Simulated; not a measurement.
# Nb8Sm2B2, PBE: a self-consistent calculation at fixed positions

Program: an electronic-structure code (development build), plane waves with its own PAW datasets. The cell is disordered. It was generated, and needn't be a real material.

## Input

Lengths are in Å, energies in eV and positions fractional. Keys for the starting density, mixing and convergence are left out.

```yaml
crystal:
  lattice:
    - [5.826669, -0.346179, -0.486601]
    - [-0.623821, 5.345697, -0.711236]
    - [2.001922, 0.469364, 6.600015]
  atoms:
    - { symbol: Nb, position: [0.002764, 0.396376, 0.888805] }
    - { symbol: Nb, position: [0.663919, 0.458056, 0.673728] }
    - { symbol: Sm, position: [0.709203, 0.7499, 0.344867] }
    - { symbol: Sm, position: [0.150246, 0.539753, 0.485709] }
    - { symbol: B, position: [0.671351, 0.043868, 0.720853] }
    - { symbol: B, position: [0.000206, 0.072881, 0.664571] }
    - { symbol: Nb, position: [0.162478, 0.047294, 0.256684] }
    - { symbol: Nb, position: [0.929935, 0.910066, 0.959382] }
    - { symbol: Nb, position: [0.77707, 0.258103, 0.30485] }
    - { symbol: Nb, position: [0.382887, 0.058831, 0.557818] }
    - { symbol: Nb, position: [0.543529, 0.238932, 0.011754] }
    - { symbol: Nb, position: [0.364675, 0.76944, 0.854693] }
kpoints:
  mp_grid: { grid: [3, 4, 3], shift: [0.0, 0.0, 0.5] }
magnetization:
  spin_polarized: false
scf:
  occupations: { method: fermi_dirac }
  lower_state_search: "off"
hamiltonian:
  pseudopotentials: { kind: paw }
  xc: pbe
basis:
  ecutwfc: 420
```

## Result

- Free energy: -53203.1363 eV per cell, -4433.5947 eV per atom (its zero depends on the PAW datasets)
- Energy extrapolated to zero smearing: -53202.4501 eV per cell
- Valence electrons: 142
- k-points at the start of the run: 19
- Spin: not polarised

Electrons near each atom are the smooth valence density's integral over a sphere (radii in Å: Nb 1.40, Sm 1.40, B 1.15). The spheres may overlap, only waves up to 11 Å⁻¹ are summed, and the values aren't ionic charges.

| Atom | Electrons |
|---|---|
| Nb 1 | 11.66 |
| Nb 2 | 11.82 |
| Sm 3 | 14.20 |
| Sm 4 | 14.04 |
| B 5 | 3.11 |
| B 6 | 2.96 |
| Nb 7 | 11.67 |
| Nb 8 | 11.63 |
| Nb 9 | 11.84 |
| Nb 10 | 11.85 |
| Nb 11 | 11.68 |
| Nb 12 | 11.67 |

Long-wave Fourier components of the smooth valence density, as its integral over the cell times exp(-iG·r), in electrons:

| h k l | d, Å | Re | Im |
|---|---|---|---|
| 0 0 1 | 6.754 | -5.77 | 2.38 |
| 1 0 0 | 5.671 | 2.65 | 6.88 |
| 0 1 0 | 5.348 | 3.63 | -6.46 |
| 1 0 1 | 4.827 | 12.6 | -2.69 |
| 0 1 -1 | 4.322 | 11.6 | 6.42 |
| 1 -1 0 | 4.211 | -10.1 | -8.47 |
| 0 1 1 | 4.074 | 6.08 | -14.5 |
| 1 0 -1 | 3.981 | -2.68 | 10.1 |
| 1 -1 1 | 3.926 | 1.33 | -13.4 |
| 1 1 0 | 3.634 | 0.83 | -6.64 |
| 0 0 2 | 3.377 | 4.94 | 20.3 |
| 1 1 1 | 3.317 | 14.3 | 8.43 |
| 1 -1 -1 | 3.301 | 3.50 | 11.3 |
| 1 0 2 | 3.185 | -3.89 | -0.24 |

This state isn't known to be the ground state.
